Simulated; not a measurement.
# Ca2Cl2F2, a composed functional: a self-consistent calculation at fixed positions

Program: an electronic-structure code (development build), plane waves with its own PAW datasets. The cell matches entry 9011173 of the Crystallography Open Database, at 0.989 times its volume per atom.

## Input

Lengths are in Å, energies in eV and positions fractional. Keys for the starting density, mixing and convergence are left out.

```yaml
crystal:
  lattice:
    - [3.879591, 0.0, 0.0]
    - [0.0, 3.879591, 0.0]
    - [0.0, 0.0, 6.792771]
  atoms:
    - { symbol: Ca, position: [0.25, 0.25, 0.1962] }
    - { symbol: Ca, position: [0.75, 0.75, 0.8038] }
    - { symbol: Cl, position: [0.25, 0.25, 0.6432] }
    - { symbol: Cl, position: [0.75, 0.75, 0.3568] }
    - { symbol: F, position: [0.75, 0.25, 0.0] }
    - { symbol: F, position: [0.25, 0.75, 0.0] }
kpoints:
  mp_grid: { grid: [3, 3, 2], shift: [0, 0, 0] }
magnetization:
  spin_polarized: false
scf:
  occupations: { method: fermi_dirac }
hamiltonian:
  pseudopotentials: { kind: paw }
  xc: { preset: r2scan0, exx: 0.051 }
basis:
  ecutwfc: 500
```

## Result

The hybrid ran on the mesh above. Its free energy and density were then corrected to a 5×5×3 mesh, by adding the change that an r2SCAN run showed between the two meshes.

- Free energy: -7444.9075 eV per cell, -1240.8179 eV per atom (its zero depends on the PAW datasets)
- Valence electrons: 48
- k-points at the start of the run: 6
- Spin: not polarised

Electrons near each atom are the smooth valence density's integral over a sphere (radii in Å: Ca 1.40, Cl 1.28, F 0.96). The spheres may overlap, only waves up to 11 Å⁻¹ are summed, and the values aren't ionic charges.

| Atom | Electrons |
|---|---|
| Ca 1 | 8.39 |
| Ca 2 | 8.39 |
| Cl 3 | 6.29 |
| Cl 4 | 6.29 |
| F 5 | 6.78 |
| F 6 | 6.78 |

Long-wave Fourier components of the smooth valence density, as its integral over the cell times exp(-iG·r), in electrons:

| h k l | d, Å | Re | Im |
|---|---|---|---|
| 0 0 1 | 6.793 | 11.5 | 0.00 |
| 0 0 2 | 3.396 | 0.30 | 0.00 |
| 0 1 1 | 3.369 | -5.03 | 0.00 |
| 0 1 -1 | 3.369 | 5.03 | 0.00 |
| 1 0 1 | 3.369 | -5.03 | 0.00 |
| 1 0 -1 | 3.369 | 5.03 | 0.00 |
| 1 1 0 | 2.743 | -5.98 | 0.00 |
| 1 -1 0 | 2.743 | 5.98 | 0.00 |
| 0 1 2 | 2.555 | -11.3 | 0.00 |
| 0 1 -2 | 2.555 | 11.3 | 0.00 |
| 1 0 2 | 2.555 | -11.3 | 0.00 |
| 1 0 -2 | 2.555 | 11.3 | 0.00 |
| 1 1 1 | 2.544 | 10.2 | 0.00 |
| 1 1 -1 | 2.544 | 10.2 | 0.00 |

This state isn't known to be the ground state.
